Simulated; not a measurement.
# Br4Cs2, r2SCAN: a self-consistent calculation at fixed positions

Program: an electronic-structure code (development build), plane waves with its own PAW datasets. The cell is a crystal's, with a point defect. It was generated, and needn't be a real material.

## Input

Lengths are in Å, energies in eV and positions fractional. Keys for the starting density, mixing and convergence are left out.

```yaml
crystal:
  lattice:
    - [0.085763, 5.697802, 0.064169]
    - [5.542157, 0.085763, 0.036741]
    - [2.755676, 2.789987, -8.491616]
  atoms:
    - { symbol: Br, position: [0.200036, 0.203361, 0.639161] }
    - { symbol: Br, position: [0.831663, 0.848502, 0.317912] }
    - { symbol: Cs, position: [0.426727, 0.398912, 0.267318] }
    - { symbol: Cs, position: [0.612661, 0.694915, 0.694787] }
    - { symbol: Br, position: [0.987185, 0.497275, 0.993275] }
    - { symbol: Br, position: [0.522853, 0.009751, 0.981836] }
kpoints:
  mp_grid: { grid: [4, 4, 2], shift: [0.5, 0.5, 0.5] }
magnetization:
  spin_polarized: false
scf:
  occupations: { method: fermi_dirac, width: 0.0296 }
  lower_state_search: "off"
hamiltonian:
  pseudopotentials: { kind: paw }
  xc: r2scan
basis:
  ecutwfc: 500
```

## Result

- Free energy: -22549.2001 eV per cell, -3758.2000 eV per atom (its zero depends on the PAW datasets)
- Energy extrapolated to zero smearing: -22549.1746 eV per cell
- Valence electrons: 46
- k-points at the start of the run: 16
- Spin: not polarised

Electrons near each atom are the smooth valence density's integral over a sphere (radii in Å: Br 1.40, Cs 1.40). The spheres may overlap, only waves up to 11 Å⁻¹ are summed, and the values aren't ionic charges.

| Atom | Electrons |
|---|---|
| Br 1 | 5.98 |
| Br 2 | 5.97 |
| Cs 3 | 6.69 |
| Cs 4 | 6.68 |
| Br 5 | 5.86 |
| Br 6 | 5.88 |

Long-wave Fourier components of the smooth valence density, as its integral over the cell times exp(-iG·r), in electrons:

| h k l | d, Å | Re | Im |
|---|---|---|---|
| 0 0 1 | 8.540 | 2.52 | -0.33 |
| 1 0 0 | 5.440 | -5.77 | 2.02 |
| 1 0 1 | 5.366 | 1.79 | 1.06 |
| 0 1 0 | 5.290 | -2.22 | 0.91 |
| 0 1 1 | 5.250 | -1.97 | 1.18 |
| 0 0 2 | 4.270 | -3.65 | -1.77 |
| 1 0 -1 | 4.073 | -1.62 | 1.63 |
| 1 1 1 | 4.032 | 8.67 | -3.98 |
| 0 1 -1 | 3.996 | -0.45 | -1.55 |
| 1 0 2 | 3.981 | 0.56 | -0.07 |
| 0 1 2 | 3.945 | -0.38 | -1.08 |
| 1 -1 0 | 3.912 | 8.50 | 2.06 |
| 1 1 0 | 3.683 | -12.1 | 1.53 |
| 1 1 2 | 3.611 | -14.6 | -0.08 |

This state isn't known to be the ground state.
